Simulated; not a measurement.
# Se6Tl6B2, PBE: a self-consistent calculation at fixed positions

Program: an electronic-structure code (development build), plane waves with its own PAW datasets. The cell is a known structure type with other elements put in, then strained and with its atoms displaced. It was generated, and needn't be a real material.

## Input

Lengths are in Å, energies in eV and positions fractional. Keys for the starting density, mixing and convergence are left out.

```yaml
crystal:
  lattice:
    - [5.643861, 0.211149, 0.055962]
    - [0.376183, 10.206952, 0.005374]
    - [-0.912755, -0.033025, 6.868206]
  atoms:
    - { symbol: Se, position: [0.68427, 0.250809, 0.429637] }
    - { symbol: Se, position: [0.315043, 0.743103, 0.559562] }
    - { symbol: Tl, position: [0.724847, 0.554231, 0.338414] }
    - { symbol: Tl, position: [0.283456, 0.050272, 0.681449] }
    - { symbol: Tl, position: [0.268539, 0.446085, 0.67677] }
    - { symbol: Tl, position: [0.741795, 0.949879, 0.330829] }
    - { symbol: B, position: [0.40544, 0.243596, 0.248393] }
    - { symbol: B, position: [0.597243, 0.747138, 0.754351] }
    - { symbol: Se, position: [0.249994, 0.092241, 0.173247] }
    - { symbol: Se, position: [0.75242, 0.587048, 0.843715] }
    - { symbol: Se, position: [0.750748, 0.913263, 0.829001] }
    - { symbol: Se, position: [0.252159, 0.404213, 0.171859] }
    - { symbol: Tl, position: [0.835, 0.246648, 0.974678] }
    - { symbol: Tl, position: [0.174986, 0.750168, 0.028047] }
kpoints:
  mp_grid: { grid: [3, 2, 3], shift: [0.5, 0.0, 0.0] }
magnetization:
  spin_polarized: false
scf:
  occupations: { method: fermi_dirac }
  lower_state_search: "off"
hamiltonian:
  pseudopotentials: { kind: paw }
  xc: pbe
basis:
  ecutwfc: 420
```

## Result

- Free energy: -101794.9971 eV per cell, -7271.0712 eV per atom (its zero depends on the PAW datasets)
- Energy extrapolated to zero smearing: -101794.9961 eV per cell
- Valence electrons: 180
- k-points at the start of the run: 10
- Spin: not polarised

Electrons near each atom are the smooth valence density's integral over a sphere (radii in Å: Se 1.40, Tl 1.40, B 1.15). The spheres may overlap, only waves up to 11 Å⁻¹ are summed, and the values aren't ionic charges.

| Atom | Electrons |
|---|---|
| Se 1 | 15.16 |
| Se 2 | 15.09 |
| Tl 3 | 11.15 |
| Tl 4 | 11.16 |
| Tl 5 | 11.14 |
| Tl 6 | 11.15 |
| B 7 | 3.37 |
| B 8 | 3.08 |
| Se 9 | 15.22 |
| Se 10 | 15.20 |
| Se 11 | 15.10 |
| Se 12 | 15.25 |
| Tl 13 | 11.17 |
| Tl 14 | 11.16 |

Long-wave Fourier components of the smooth valence density, as its integral over the cell times exp(-iG·r), in electrons:

| h k l | d, Å | Re | Im |
|---|---|---|---|
| 0 1 0 | 10.186 | -0.02 | -1.18 |
| 0 0 1 | 6.877 | 3.10 | -1.06 |
| 0 1 -1 | 5.700 | 27.6 | -0.66 |
| 0 1 1 | 5.699 | -26.7 | -0.70 |
| 1 0 0 | 5.591 | -10.6 | -0.15 |
| 0 2 0 | 5.093 | 3.08 | -1.54 |
| 1 1 0 | 5.061 | -1.63 | 0.83 |
| 1 -1 0 | 4.756 | 2.56 | 0.55 |
| 1 0 -1 | 4.622 | 29.9 | 0.21 |
| 1 1 -1 | 4.309 | -21.6 | -0.11 |
| 1 -1 -1 | 4.116 | 21.8 | 0.94 |
| 1 0 1 | 4.101 | 11.2 | -0.33 |
| 0 2 -1 | 4.093 | 3.44 | -3.07 |
| 0 2 1 | 4.093 | 2.83 | 3.04 |

This state isn't known to be the ground state.
